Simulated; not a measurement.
# Si4O8, a composed functional: a self-consistent calculation at fixed positions

Program: an electronic-structure code (development build), plane waves with its own PAW datasets. The cell matches entry 9006295 of the Crystallography Open Database, at 0.994 times its volume per atom.

## Input

Lengths are in Å, energies in eV and positions fractional. Keys for the starting density, mixing and convergence are left out.

```yaml
crystal:
  lattice:
    - [3.41847579, 3.68032625, 0.0]
    - [3.41847579, -3.68032625, 0.0]
    - [1.38252855, 0.0, -6.55013351]
  atoms:
    - { symbol: Si, position: [0.01054, 0.01054, 0.76505] }
    - { symbol: Si, position: [0.98946, 0.98946, 0.23495] }
    - { symbol: Si, position: [0.18263, 0.43871, 0.4219] }
    - { symbol: Si, position: [0.56129, 0.81737, 0.5781] }
    - { symbol: O, position: [0.45864, 0.54136, 0.5] }
    - { symbol: O, position: [0.94815, 0.05185, 0.0] }
    - { symbol: O, position: [0.31661, 0.93945, 0.70764] }
    - { symbol: O, position: [0.06055, 0.68339, 0.29236] }
    - { symbol: O, position: [0.97558, 0.29306, 0.62223] }
    - { symbol: O, position: [0.70694, 0.02442, 0.37777] }
    - { symbol: O, position: [0.22569, 0.20415, 0.27949] }
    - { symbol: O, position: [0.79585, 0.77431, 0.72051] }
kpoints:
  mp_grid: { grid: [4, 4, 3], shift: [0.0, 0.0, 0.5] }
magnetization:
  spin_polarized: false
scf:
  occupations: { method: fermi_dirac, width: 0.0966 }
  lower_state_search: "off"
hamiltonian:
  pseudopotentials: { kind: paw }
  xc: { exchange: slater, correlation: lda }
basis:
  ecutwfc: 420
```

## Result

- Free energy: -6889.9789 eV per cell, -574.1649 eV per atom (its zero depends on the PAW datasets)
- Energy extrapolated to zero smearing: -6889.9789 eV per cell
- Valence electrons: 64
- k-points at the start of the run: 17
- Spin: not polarised

Electrons near each atom are the smooth valence density's integral over a sphere (radii in Å: Si 1.40, O 0.95). The spheres may overlap, only waves up to 11 Å⁻¹ are summed, and the values aren't ionic charges.

| Atom | Electrons |
|---|---|
| Si 1 | 7.33 |
| Si 2 | 7.33 |
| Si 3 | 7.30 |
| Si 4 | 7.30 |
| O 5 | 5.94 |
| O 6 | 5.97 |
| O 7 | 5.96 |
| O 8 | 5.96 |
| O 9 | 5.95 |
| O 10 | 5.95 |
| O 11 | 5.94 |
| O 12 | 5.94 |

Long-wave Fourier components of the smooth valence density, as its integral over the cell times exp(-iG·r), in electrons:

| h k l | d, Å | Re | Im |
|---|---|---|---|
| 0 0 1 | 6.550 | -17.8 | 0.00 |
| 0 1 0 | 4.950 | 12.3 | 1.82 |
| 1 0 0 | 4.950 | 12.3 | -1.82 |
| 0 1 1 | 4.276 | 2.12 | 1.15 |
| 1 0 1 | 4.276 | 2.12 | -1.15 |
| 0 1 -1 | 3.688 | 11.6 | -3.54 |
| 1 0 -1 | 3.688 | 11.6 | 3.54 |
| 1 -1 0 | 3.680 | 9.70 | 9.19 |
| 0 0 2 | 3.275 | -8.10 | 0.00 |
| 1 1 1 | 3.264 | 16.8 | 0.00 |
| 1 -1 1 | 3.208 | 2.73 | -5.62 |
| 1 -1 -1 | 3.208 | 2.73 | -5.62 |
| 0 1 2 | 2.946 | -6.54 | -3.43 |
| 1 0 2 | 2.946 | -6.54 | 3.43 |

This state isn't known to be the ground state.
